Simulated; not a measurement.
# Ni6Br4Mg, a composed functional: a self-consistent calculation at fixed positions

Program: an electronic-structure code (development build), plane waves with its own PAW datasets. The cell is a known structure type with other elements put in, at an estimated volume. It was generated, and needn't be a real material.

## Input

Lengths are in Å, energies in eV and positions fractional. Keys for the starting density, mixing and convergence are left out.

```yaml
crystal:
  lattice:
    - [3.851721, 6.671373, 0.0]
    - [-3.851721, 6.671373, 0.0]
    - [0.0, 0.0, 3.856652]
  atoms:
    - { symbol: Ni, position: [0.1925, 0.615, 0.5] }
    - { symbol: Ni, position: [0.615, 0.1925, 0.5] }
    - { symbol: Ni, position: [0.1925, 0.1925, 0.5] }
    - { symbol: Ni, position: [0.5344, 0.9312, 0.0] }
    - { symbol: Ni, position: [0.9312, 0.5344, 0.0] }
    - { symbol: Ni, position: [0.5344, 0.5344, 0.0] }
    - { symbol: Br, position: [0.3333, 0.3334, 0.0] }
    - { symbol: Mg, position: [0.0, 0.0, 0.0] }
    - { symbol: Br, position: [0.814, 0.372, 0.5] }
    - { symbol: Br, position: [0.372, 0.814, 0.5] }
    - { symbol: Br, position: [0.814, 0.814, 0.5] }
kpoints:
  mp_grid: { grid: [3, 3, 5], shift: [0.0, 0.0, 0.0] }
magnetization:
  spin_polarized: false
scf:
  occupations: { method: fermi_dirac }
  lower_state_search: "off"
hamiltonian:
  pseudopotentials: { kind: paw }
  xc:
    exchange: { pbe: { weight: 1.0, kappa: 1.179, mu: 0.2114 } }
    correlation: pbesol
basis:
  ecutwfc: 420
```

## Result

- Free energy: -48145.0195 eV per cell, -4376.8200 eV per atom (its zero depends on the PAW datasets)
- Energy extrapolated to zero smearing: -48144.7658 eV per cell
- Valence electrons: 146
- k-points at the start of the run: 12
- Spin: not polarised

Electrons near each atom are the smooth valence density's integral over a sphere (radii in Å: Ni 1.38, Br 1.40, Mg 1.40). The spheres may overlap, only waves up to 11 Å⁻¹ are summed, and the values aren't ionic charges.

| Atom | Electrons |
|---|---|
| Ni 1 | 17.36 |
| Ni 2 | 17.36 |
| Ni 3 | 17.36 |
| Ni 4 | 17.27 |
| Ni 5 | 17.27 |
| Ni 6 | 17.27 |
| Br 7 | 6.16 |
| Mg 8 | 8.69 |
| Br 9 | 6.17 |
| Br 10 | 6.17 |
| Br 11 | 6.17 |

Long-wave Fourier components of the smooth valence density, as its integral over the cell times exp(-iG·r), in electrons:

| h k l | d, Å | Re | Im |
|---|---|---|---|
| 0 1 0 | 6.671 | -11.8 | -4.63 |
| 1 0 0 | 6.671 | -11.8 | -4.63 |
| 1 1 0 | 6.671 | -11.8 | 4.63 |
| 0 0 1 | 3.857 | -0.26 | 0.00 |
| 1 2 0 | 3.852 | -12.3 | 0.00 |
| 1 -1 0 | 3.852 | -12.3 | 0.00 |
| 2 1 0 | 3.852 | -12.3 | 0.00 |
| 0 1 1 | 3.339 | -8.98 | 22.8 |
| 0 1 -1 | 3.339 | -8.98 | 22.8 |
| 1 0 1 | 3.339 | -8.98 | 22.8 |
| 1 0 -1 | 3.339 | -8.98 | 22.8 |
| 1 1 1 | 3.339 | -8.98 | -22.8 |
| 1 1 -1 | 3.339 | -8.98 | -22.8 |
| 0 2 0 | 3.336 | 16.4 | -23.3 |

This state isn't known to be the ground state.
